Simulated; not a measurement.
# O6Cr2, a composed functional +U: a self-consistent calculation at fixed positions

Program: an electronic-structure code (development build), plane waves with its own PAW datasets. The cell is strained, with displaced atoms. It was generated, and needn't be a real material.

## Input

Lengths are in Å, energies in eV and positions fractional. Keys for the starting density, mixing and convergence are left out.

```yaml
crystal:
  lattice:
    - [2.2286896, 4.04296301, -0.08594548]
    - [2.52797414, -4.21046022, 0.06784158]
    - [0.02171031, 0.10321363, -5.96241707]
  atoms:
    - { symbol: O, position: [0.13470805, 0.46053015, 0.74576131] }
    - { symbol: O, position: [0.45454697, 0.14077813, 0.2540663] }
    - { symbol: Cr, position: [0.90446204, 0.09216792, 0.74815862], spin: 3.0 }
    - { symbol: Cr, position: [0.10631189, 0.91009804, 0.24357388], spin: 3.0 }
    - { symbol: O, position: [0.89079595, 0.8850934, 0.99445782] }
    - { symbol: O, position: [0.88664992, 0.88876108, 0.5030612] }
    - { symbol: O, position: [0.66790725, 0.21168455, 0.74556142] }
    - { symbol: O, position: [0.21378762, 0.66024479, 0.24666596] }
kpoints:
  mp_grid: { grid: [5, 4, 3], shift: [0.5, 0.5, 0.0] }
magnetization:
  spin_polarized: true
scf:
  occupations: { method: fermi_dirac, width: 0.1291 }
hamiltonian:
  pseudopotentials: { kind: paw }
  xc: { exchange: r2scan, correlation: pbesol }
  hubbard:
    projectors: all-electron-ortho-atomic
    sites: [{ species: Cr, l: d, u_eff: 6.04 }]
basis:
  ecutwfc: 500
```

## Result

- Free energy: -10170.6817 eV per cell, -1271.3352 eV per atom (its zero depends on the PAW datasets)
- Energy extrapolated to zero smearing: -10170.6736 eV per cell
- Valence electrons: 64
- k-points at the start of the run: 30
- Spin: collinear
- Total spin moment of the cell: about 0.0 μB

Electrons near each atom are the smooth valence density's integral over a sphere (radii in Å: O 0.95, Cr 1.40). The spheres may overlap, only waves up to 11 Å⁻¹ are summed, and the values aren't ionic charges. The spin moments are the program's own, from other spheres that don't overlap.

| Atom | Electrons | Spin moment, μB |
|---|---|---|
| O 1 | 5.70 | -0.53 |
| O 2 | 6.02 | -0.09 |
| Cr 3 | 17.05 | 0.86 |
| Cr 4 | 17.32 | 0.31 |
| O 5 | 5.78 | -0.09 |
| O 6 | 5.81 | -0.09 |
| O 7 | 5.90 | -0.38 |
| O 8 | 5.78 | -0.20 |

Long-wave Fourier components of the smooth valence density, as its integral over the cell times exp(-iG·r), in electrons:

| h k l | d, Å | Re | Im |
|---|---|---|---|
| 0 0 1 | 5.959 | 0.01 | 0.23 |
| 0 1 0 | 4.246 | 22.8 | 0.86 |
| 1 -1 0 | 4.117 | 3.85 | -0.14 |
| 1 0 0 | 3.991 | 22.0 | 0.28 |
| 0 1 -1 | 3.475 | -16.6 | 4.53 |
| 1 -1 1 | 3.446 | -24.0 | -0.27 |
| 0 1 1 | 3.442 | 16.8 | -3.11 |
| 1 0 1 | 3.356 | -17.8 | 4.44 |
| 1 -1 -1 | 3.331 | 24.0 | -1.05 |
| 1 0 -1 | 3.277 | 18.4 | -5.33 |
| 0 0 2 | 2.980 | -26.5 | -1.24 |
| 1 -1 2 | 2.457 | 12.6 | 0.17 |
| 1 -2 0 | 2.453 | 8.09 | -13.4 |
| 0 1 -2 | 2.451 | -5.32 | 9.72 |

This state isn't known to be the ground state.
